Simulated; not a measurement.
# Sr2F8Cu2, a composed functional +U: a self-consistent calculation at fixed positions

Program: an electronic-structure code (development build), plane waves with its own PAW datasets. The cell matches entry 1534089 of the Crystallography Open Database, at 1.034 times its volume per atom.

## Input

Lengths are in Å, energies in eV and positions fractional. Keys for the starting density, mixing and convergence are left out.

```yaml
crystal:
  lattice:
    - [-2.85314661, 2.85314661, 5.39584984]
    - [2.85314661, -2.85314661, 5.39584984]
    - [2.85314661, 2.85314661, -5.39584984]
  atoms:
    - { symbol: Sr, position: [0.25, 0.25, 0.0] }
    - { symbol: Sr, position: [0.75, 0.75, 0.0] }
    - { symbol: F, position: [0.7878, 0.2878, 0.8296] }
    - { symbol: F, position: [0.2878, 0.4582, 0.5] }
    - { symbol: F, position: [0.4582, 0.9582, 0.1704] }
    - { symbol: F, position: [0.9582, 0.7878, 0.5] }
    - { symbol: F, position: [0.7122, 0.5418, 0.5] }
    - { symbol: F, position: [0.2122, 0.7122, 0.1704] }
    - { symbol: F, position: [0.0418, 0.2122, 0.5] }
    - { symbol: F, position: [0.5418, 0.0418, 0.8296] }
    - { symbol: Cu, position: [0.5, 0.0, 0.5], spin: -2.0 }
    - { symbol: Cu, position: [0.0, 0.5, 0.5], spin: -2.0 }
kpoints:
  mp_grid: { grid: [4, 4, 5], shift: [0.0, 0.0, 0.5] }
magnetization:
  spin_polarized: true
scf:
  occupations: { method: fermi_dirac }
  lower_state_search: "off"
hamiltonian:
  pseudopotentials: { kind: paw }
  xc:
    exchange: { pbe: { weight: 1.0, kappa: 0.57, mu: 0.1489 } }
    correlation: { pbesol: 1.0 }
  hubbard:
    projectors: all-electron-ortho-atomic
    sites: [{ species: Cu, l: d, u_eff: 5.22 }]
basis:
  ecutwfc: 420
```

## Result

- Free energy: -26635.3143 eV per cell, -2219.6095 eV per atom (its zero depends on the PAW datasets)
- Valence electrons: 114
- Spin: collinear
- Total spin moment of the cell: about -2.0 μB

Electrons near each atom are the smooth valence density's integral over a sphere (radii in Å: Sr 1.40, F 0.96, Cu 1.40). The spheres may overlap, only waves up to 11 Å⁻¹ are summed, and the values aren't ionic charges. The spin moments are the program's own, from other spheres that don't overlap.

| Atom | Electrons | Spin moment, μB |
|---|---|---|
| Sr 1 | 7.98 | 0.00 |
| Sr 2 | 7.98 | 0.00 |
| F 3 | 6.71 | -0.06 |
| F 4 | 6.71 | -0.06 |
| F 5 | 6.71 | -0.06 |
| F 6 | 6.71 | -0.06 |
| F 7 | 6.71 | -0.06 |
| F 8 | 6.71 | -0.06 |
| F 9 | 6.71 | -0.06 |
| F 10 | 6.71 | -0.06 |
| Cu 11 | 19.09 | -0.74 |
| Cu 12 | 19.09 | -0.74 |

Long-wave Fourier components of the smooth valence density, as its integral over the cell times exp(-iG·r), in electrons:

| h k l | d, Å | Re | Im |
|---|---|---|---|
| 1 1 -1 | 5.396 | 20.6 | 0.00 |
| 0 0 1 | 4.035 | -32.5 | 0.00 |
| 1 -1 0 | 4.035 | -32.5 | 0.00 |
| 0 2 -1 | 3.231 | -40.0 | 0.00 |
| 1 1 0 | 3.231 | -40.0 | 0.00 |
| 2 0 -1 | 3.231 | -40.0 | 0.00 |
| 1 1 -2 | 3.231 | -40.0 | 0.00 |
| 1 -1 1 | 2.853 | 16.3 | 0.00 |
| 1 -1 -1 | 2.853 | 16.3 | 0.00 |
| 2 2 -2 | 2.698 | -5.75 | 0.00 |
| 0 2 0 | 2.522 | 18.4 | 0.00 |
| 0 2 -2 | 2.522 | 18.4 | 0.00 |
| 2 0 0 | 2.522 | 18.4 | 0.00 |
| 2 0 -2 | 2.522 | 18.4 | 0.00 |

This state isn't known to be the ground state.
